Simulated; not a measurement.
# H4Eu2, a composed functional: a self-consistent calculation at fixed positions

Program: an electronic-structure code (development build), plane waves with its own PAW datasets. The cell is a known structure type with other elements put in, at an estimated volume. It was generated, and needn't be a real material.

## Input

Lengths are in Å, energies in eV and positions fractional. Keys for the starting density, mixing and convergence are left out.

```yaml
crystal:
  lattice:
    - [0.0, 3.681092, 3.681092]
    - [3.681092, 0.0, 3.681092]
    - [3.681092, 3.681092, 0.0]
  atoms:
    - { symbol: H, position: [0.625, 0.625, 0.625] }
    - { symbol: H, position: [0.125, 0.625, 0.625] }
    - { symbol: H, position: [0.625, 0.625, 0.125] }
    - { symbol: H, position: [0.625, 0.125, 0.625] }
    - { symbol: Eu, position: [0.0, 0.0, 0.0] }
    - { symbol: Eu, position: [0.25, 0.25, 0.25] }
kpoints:
  mp_grid: { grid: [4, 4, 4], shift: [0.0, 0.0, 0.0] }
magnetization:
  spin_polarized: false
scf:
  occupations: { method: fermi_dirac, width: 0.0485 }
  lower_state_search: "off"
hamiltonian:
  pseudopotentials: { kind: paw }
  xc: { exchange: { pbe: 0.24, rpw86: 0.76 }, correlation: pbe }
basis:
  ecutwfc: 420
```

## Result

- Free energy: -17675.7341 eV per cell, -2945.9557 eV per atom (its zero depends on the PAW datasets)
- Energy extrapolated to zero smearing: -17675.5485 eV per cell
- Valence electrons: 38
- k-points at the start of the run: 8
- Spin: not polarised

Electrons near each atom are the smooth valence density's integral over a sphere (radii in Å: H 0.66, Eu 1.40). The spheres may overlap, only waves up to 11 Å⁻¹ are summed, and the values aren't ionic charges.

| Atom | Electrons |
|---|---|
| H 1 | 0.53 |
| H 2 | 0.53 |
| H 3 | 0.53 |
| H 4 | 0.53 |
| Eu 5 | 14.75 |
| Eu 6 | 14.75 |

Long-wave Fourier components of the smooth valence density, as its integral over the cell times exp(-iG·r), in electrons:

| h k l | d, Å | Re | Im |
|---|---|---|---|
| 0 0 1 | 4.251 | 10.9 | -10.9 |
| 0 1 0 | 4.251 | 10.9 | -10.9 |
| 1 0 0 | 4.251 | 10.9 | -10.9 |
| 1 1 1 | 4.251 | 10.9 | 10.9 |
| 0 1 -1 | 2.603 | 16.9 | 0.00 |
| 1 0 -1 | 2.603 | 16.9 | 0.00 |
| 1 1 2 | 2.603 | 16.9 | 0.00 |
| 1 2 1 | 2.603 | 16.9 | 0.00 |
| 1 -1 0 | 2.603 | 16.9 | 0.00 |
| 2 1 1 | 2.603 | 16.9 | 0.00 |
| 0 1 2 | 2.220 | 7.65 | 7.65 |
| 0 2 1 | 2.220 | 7.65 | 7.65 |
| 1 0 2 | 2.220 | 7.65 | 7.65 |
| 1 1 -1 | 2.220 | 7.65 | -7.65 |

A later search on this cell and these settings reached a state 46 meV per atom lower, so the state above isn't the ground state.
